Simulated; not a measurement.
# Eu4Au2Sn6, r2SCAN: a self-consistent calculation at fixed positions

Program: an electronic-structure code (development build), plane waves with its own PAW datasets. The cell is a known structure type with other elements put in, at an estimated volume. It was generated, and needn't be a real material.

## Input

Lengths are in Å, energies in eV and positions fractional. Keys for the starting density, mixing and convergence are left out.

```yaml
crystal:
  lattice:
    - [-4.568475, 7.912404, 0.0]
    - [4.568475, 0.0, 4.794848]
    - [4.568475, 7.912404, 0.0]
  atoms:
    - { symbol: Eu, position: [0.24852, 0.49704, 0.75148] }
    - { symbol: Eu, position: [0.75148, 0.50296, 0.24852] }
    - { symbol: Eu, position: [0.25, 0.5, 0.25] }
    - { symbol: Eu, position: [0.75, 0.5, 0.75] }
    - { symbol: Au, position: [0.66662, 0.0, 0.66662] }
    - { symbol: Au, position: [0.33338, 0.0, 0.33338] }
    - { symbol: Sn, position: [0.1647, 0.0, 0.1647] }
    - { symbol: Sn, position: [0.8353, 0.0, 0.8353] }
    - { symbol: Sn, position: [0.83414, 0.0, 0.33054] }
    - { symbol: Sn, position: [0.16586, 0.0, 0.66946] }
    - { symbol: Sn, position: [0.66946, 0.0, 0.16586] }
    - { symbol: Sn, position: [0.33054, 0.0, 0.83414] }
kpoints:
  mp_grid: { grid: [3, 4, 3], shift: [0.5, 0.0, 0.5] }
magnetization:
  spin_polarized: false
scf:
  occupations: { method: fermi_dirac, width: 0.1394 }
hamiltonian:
  pseudopotentials: { kind: paw }
  xc: r2scan
basis:
  ecutwfc: 500
```

## Result

- Free energy: -97656.6883 eV per cell, -8138.0574 eV per atom (its zero depends on the PAW datasets)
- Energy extrapolated to zero smearing: -97656.1346 eV per cell
- Valence electrons: 190
- k-points at the start of the run: 19 (the crystal's symmetry wasn't imposed)
- Spin: not polarised

Electrons near each atom are the smooth valence density's integral over a sphere (radii in Å: Eu 1.40, Au 1.40, Sn 1.40). The spheres may overlap, only waves up to 11 Å⁻¹ are summed, and the values aren't ionic charges.

| Atom | Electrons |
|---|---|
| Eu 1 | 14.65 |
| Eu 2 | 14.65 |
| Eu 3 | 14.62 |
| Eu 4 | 14.62 |
| Au 5 | 17.93 |
| Au 6 | 17.93 |
| Sn 7 | 12.49 |
| Sn 8 | 12.49 |
| Sn 9 | 12.49 |
| Sn 10 | 12.49 |
| Sn 11 | 12.49 |
| Sn 12 | 12.49 |

Long-wave Fourier components of the smooth valence density, as its integral over the cell times exp(-iG·r), in electrons:

| h k l | d, Å | Re | Im |
|---|---|---|---|
| 1 0 1 | 7.912 | -3.77 | 0.00 |
| 0 0 1 | 6.103 | -3.82 | 0.00 |
| 0 1 1 | 6.103 | -3.82 | 0.00 |
| 1 0 0 | 6.103 | -3.82 | 0.00 |
| 1 -1 0 | 6.103 | -3.82 | 0.00 |
| 0 1 0 | 4.795 | 45.1 | 0.00 |
| 1 -1 -1 | 4.569 | 9.08 | 0.00 |
| 1 0 2 | 4.124 | 8.99 | 0.00 |
| 1 1 2 | 4.124 | 8.99 | 0.00 |
| 2 -1 1 | 4.124 | 8.98 | 0.00 |
| 2 0 1 | 4.124 | 8.98 | 0.00 |
| 1 -1 1 | 4.101 | -3.51 | 0.00 |
| 1 1 1 | 4.101 | -3.51 | 0.00 |
| 0 1 2 | 3.956 | 2.59 | 0.00 |

This state isn't known to be the ground state.
